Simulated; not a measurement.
# Cu4Si2Mg2S8, PBE: a self-consistent calculation at fixed positions

Program: an electronic-structure code (development build), plane waves with its own PAW datasets. The cell is a slab in vacuum. It was generated, and needn't be a real material.

## Input

Lengths are in Å, energies in eV and positions fractional. Keys for the starting density, mixing and convergence are left out.

```yaml
crystal:
  lattice:
    - [6.483425, 0.0, 0.0]
    - [-0.047034, 9.798965, 0.0]
    - [0.0, 0.0, 20.25828586]
  atoms:
    - { symbol: Cu, position: [0.830365, 0.192544, 0.42592179] }
    - { symbol: Cu, position: [0.145391, 0.977676, 0.54097335] }
    - { symbol: Cu, position: [0.827214, 0.451558, 0.54632556] }
    - { symbol: Cu, position: [0.188576, 0.699306, 0.41753435] }
    - { symbol: Si, position: [0.659541, 0.818445, 0.4785788] }
    - { symbol: Si, position: [0.307648, 0.330558, 0.47601861] }
    - { symbol: Mg, position: [0.355687, 0.626321, 0.59917821] }
    - { symbol: Mg, position: [0.661956, 0.142492, 0.60722996] }
    - { symbol: S, position: [0.871364, 0.92004, 0.55540648] }
    - { symbol: S, position: [0.154057, 0.137015, 0.45360275] }
    - { symbol: S, position: [0.846568, 0.651891, 0.45989367] }
    - { symbol: S, position: [0.174258, 0.431691, 0.56468572] }
    - { symbol: S, position: [0.70499, 0.976853, 0.40101275] }
    - { symbol: S, position: [0.334405, 0.459671, 0.39277004] }
    - { symbol: S, position: [0.366603, 0.769634, 0.5072715] }
    - { symbol: S, position: [0.624008, 0.289982, 0.50043787] }
kpoints:
  mp_grid: { grid: [3, 2, 1], shift: [0.0, 0.0, 0.0] }
magnetization:
  spin_polarized: false
scf:
  occupations: { method: fermi_dirac }
hamiltonian:
  pseudopotentials: { kind: paw }
  xc: pbe
basis:
  ecutwfc: 420
```

## Result

- Free energy: -38836.7821 eV per cell, -2427.2989 eV per atom (its zero depends on the PAW datasets)
- Energy extrapolated to zero smearing: -38836.6181 eV per cell
- Valence electrons: 152
- k-points at the start of the run: 4
- Spin: not polarised

Electrons near each atom are the smooth valence density's integral over a sphere (radii in Å: Cu 1.40, Si 1.40, Mg 1.40, S 1.32). The spheres may overlap, only waves up to 11 Å⁻¹ are summed, and the values aren't ionic charges.

| Atom | Electrons |
|---|---|
| Cu 1 | 18.56 |
| Cu 2 | 18.89 |
| Cu 3 | 18.41 |
| Cu 4 | 18.27 |
| Si 5 | 3.98 |
| Si 6 | 3.89 |
| Mg 7 | 8.92 |
| Mg 8 | 8.64 |
| S 9 | 5.74 |
| S 10 | 5.40 |
| S 11 | 5.40 |
| S 12 | 5.44 |
| S 13 | 5.27 |
| S 14 | 5.30 |
| S 15 | 5.59 |
| S 16 | 5.53 |

Long-wave Fourier components of the smooth valence density, as its integral over the cell times exp(-iG·r), in electrons:

| h k l | d, Å | Re | Im |
|---|---|---|---|
| 0 0 1 | 20.258 | -136 | -2.73 |
| 0 0 2 | 10.129 | 95.9 | 3.76 |
| 0 1 0 | 9.799 | 0.10 | -3.03 |
| 0 1 1 | 8.821 | 1.30 | 1.80 |
| 0 1 -1 | 8.821 | -2.24 | 3.66 |
| 0 1 2 | 7.043 | -1.08 | 0.04 |
| 0 1 -2 | 7.043 | 3.90 | -4.15 |
| 0 0 3 | 6.753 | -44.6 | -2.01 |
| 1 0 0 | 6.483 | 22.4 | 0.61 |
| 1 0 1 | 6.175 | -24.3 | -5.50 |
| 1 0 -1 | 6.175 | -19.9 | 3.88 |
| 0 1 3 | 5.560 | -0.85 | -1.88 |
| 0 1 -3 | 5.560 | -4.19 | 4.75 |
| 1 0 2 | 5.461 | 23.5 | 8.26 |

This state isn't known to be the ground state.
